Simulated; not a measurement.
# O6B2Pr2, PBE: a self-consistent calculation at fixed positions

Program: an electronic-structure code (development build), plane waves with its own PAW datasets. The cell is a slab in vacuum. It was generated, and needn't be a real material.

## Input

Lengths are in Å, energies in eV and positions fractional. Keys for the starting density, mixing and convergence are left out.

```yaml
crystal:
  lattice:
    - [4.144663, 0.0, 0.0]
    - [2.112411, 3.560567, 0.0]
    - [0.0, 0.0, 19.76602]
  atoms:
    - { symbol: O, position: [0.23118, 0.135046, 0.272427] }
    - { symbol: O, position: [0.833243, 0.329524, 0.05748] }
    - { symbol: O, position: [0.72431, 0.159146, 0.272571] }
    - { symbol: O, position: [0.860552, 0.898244, 0.060945] }
    - { symbol: O, position: [0.16696, 0.735659, 0.275761] }
    - { symbol: O, position: [0.27082, 0.841633, 0.051901] }
    - { symbol: B, position: [0.330712, 0.34258, 0.272587] }
    - { symbol: B, position: [0.655802, 0.699173, 0.062891] }
    - { symbol: Pr, position: [0.953505, 0.047724, 0.16104] }
    - { symbol: Pr, position: [0.042298, 0.993041, 0.375984] }
kpoints:
  mp_grid: { grid: [5, 5, 1], shift: [0.0, 0.5, 0.0] }
magnetization:
  spin_polarized: false
scf:
  occupations: { method: fermi_dirac }
  lower_state_search: "off"
hamiltonian:
  pseudopotentials: { kind: paw }
  xc: pbe
basis:
  ecutwfc: 420
```

## Result

- Free energy: -17574.3760 eV per cell, -1757.4376 eV per atom (its zero depends on the PAW datasets)
- Energy extrapolated to zero smearing: -17573.8906 eV per cell
- Valence electrons: 68
- k-points at the start of the run: 13
- Spin: not polarised

Electrons near each atom are the smooth valence density's integral over a sphere (radii in Å: O 0.95, B 1.15, Pr 1.40). The spheres may overlap, only waves up to 11 Å⁻¹ are summed, and the values aren't ionic charges.

| Atom | Electrons |
|---|---|
| O 1 | 6.20 |
| O 2 | 5.88 |
| O 3 | 5.87 |
| O 4 | 5.80 |
| O 5 | 5.89 |
| O 6 | 5.78 |
| B 7 | 6.54 |
| B 8 | 5.18 |
| Pr 9 | 10.59 |
| Pr 10 | 10.51 |

Long-wave Fourier components of the smooth valence density, as its integral over the cell times exp(-iG·r), in electrons:

| h k l | d, Å | Re | Im |
|---|---|---|---|
| 0 0 1 | 19.766 | 14.2 | -47.6 |
| 0 0 2 | 9.883 | -9.30 | -6.22 |
| 0 0 3 | 6.589 | 14.4 | -8.10 |
| 0 0 4 | 4.941 | 2.85 | -20.9 |
| 0 0 5 | 3.953 | -7.17 | -16.4 |
| 1 1 0 | 3.600 | 22.9 | -1.57 |
| 1 0 0 | 3.564 | 18.7 | -1.08 |
| 0 1 0 | 3.561 | 21.7 | -1.99 |
| 1 1 1 | 3.541 | 4.97 | -19.0 |
| 1 1 -1 | 3.541 | 2.12 | 12.7 |
| 1 0 1 | 3.508 | -1.02 | -5.85 |
| 1 0 -1 | 3.508 | 5.57 | 20.2 |
| 0 1 1 | 3.504 | -2.84 | -13.0 |
| 0 1 -1 | 3.504 | 5.80 | 19.1 |

This state isn't known to be the ground state.
